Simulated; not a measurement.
# Lu, a composed functional: a self-consistent calculation at fixed positions

Program: an electronic-structure code (development build), plane waves with its own PAW datasets. The system is an isolated atom, molecule or cluster in a periodic box.

## Input

Lengths are in Å, energies in eV and positions fractional. Keys for the starting density, mixing and convergence are left out.

```yaml
crystal:
  lattice:
    - [10.578778, 0.0, 0.0]
    - [0.0, 11.23653, 0.0]
    - [0.0, 0.0, 10.956121]
  atoms:
    - { symbol: Lu, position: [0.866603, 0.987791, 0.48435] }
kpoints:
  mp_grid: { grid: [1, 1, 1], shift: [0.0, 0.0, 0.0] }
magnetization:
  spin_polarized: false
scf:
  occupations: { method: fermi_dirac, width: 0.0103 }
  lower_state_search: "off"
hamiltonian:
  pseudopotentials: { kind: paw }
  xc: { exchange: r2scan, correlation: pbe }
basis:
  ecutwfc: 500
```

## Result

- Free energy: -14736.1557 eV per cell, -14736.1557 eV per atom (its zero depends on the PAW datasets)
- Energy extrapolated to zero smearing: -14736.1486 eV per cell
- Valence electrons: 25
- k-points at the start of the run: 1
- Spin: not polarised

Electrons near each atom are the smooth valence density's integral over a sphere (radii in Å: Lu 1.40). The spheres may overlap, only waves up to 11 Å⁻¹ are summed, and the values aren't ionic charges.

| Atom | Electrons |
|---|---|
| Lu 1 | 22.68 |

Long-wave Fourier components of the smooth valence density, as its integral over the cell times exp(-iG·r), in electrons:

| h k l | d, Å | Re | Im |
|---|---|---|---|
| 0 1 0 | 11.236 | 24.0 | 1.85 |
| 0 0 1 | 10.956 | -23.9 | -2.35 |
| 1 0 0 | 10.579 | 16.0 | 17.8 |
| 0 1 1 | 7.844 | -22.8 | -4.04 |
| 0 1 -1 | 7.844 | -23.2 | 0.50 |
| 1 1 0 | 7.702 | 14.1 | 18.3 |
| 1 -1 0 | 7.702 | 16.7 | 15.9 |
| 1 0 1 | 7.610 | -13.6 | -18.5 |
| 1 0 -1 | 7.610 | -17.0 | -15.5 |
| 1 1 1 | 6.301 | -11.8 | -18.9 |
| 1 1 -1 | 6.301 | -15.3 | -16.2 |
| 1 -1 1 | 6.301 | -14.5 | -16.9 |
| 1 -1 -1 | 6.301 | -17.6 | -13.7 |
| 0 2 0 | 5.618 | 21.7 | 3.35 |

This state isn't known to be the ground state.
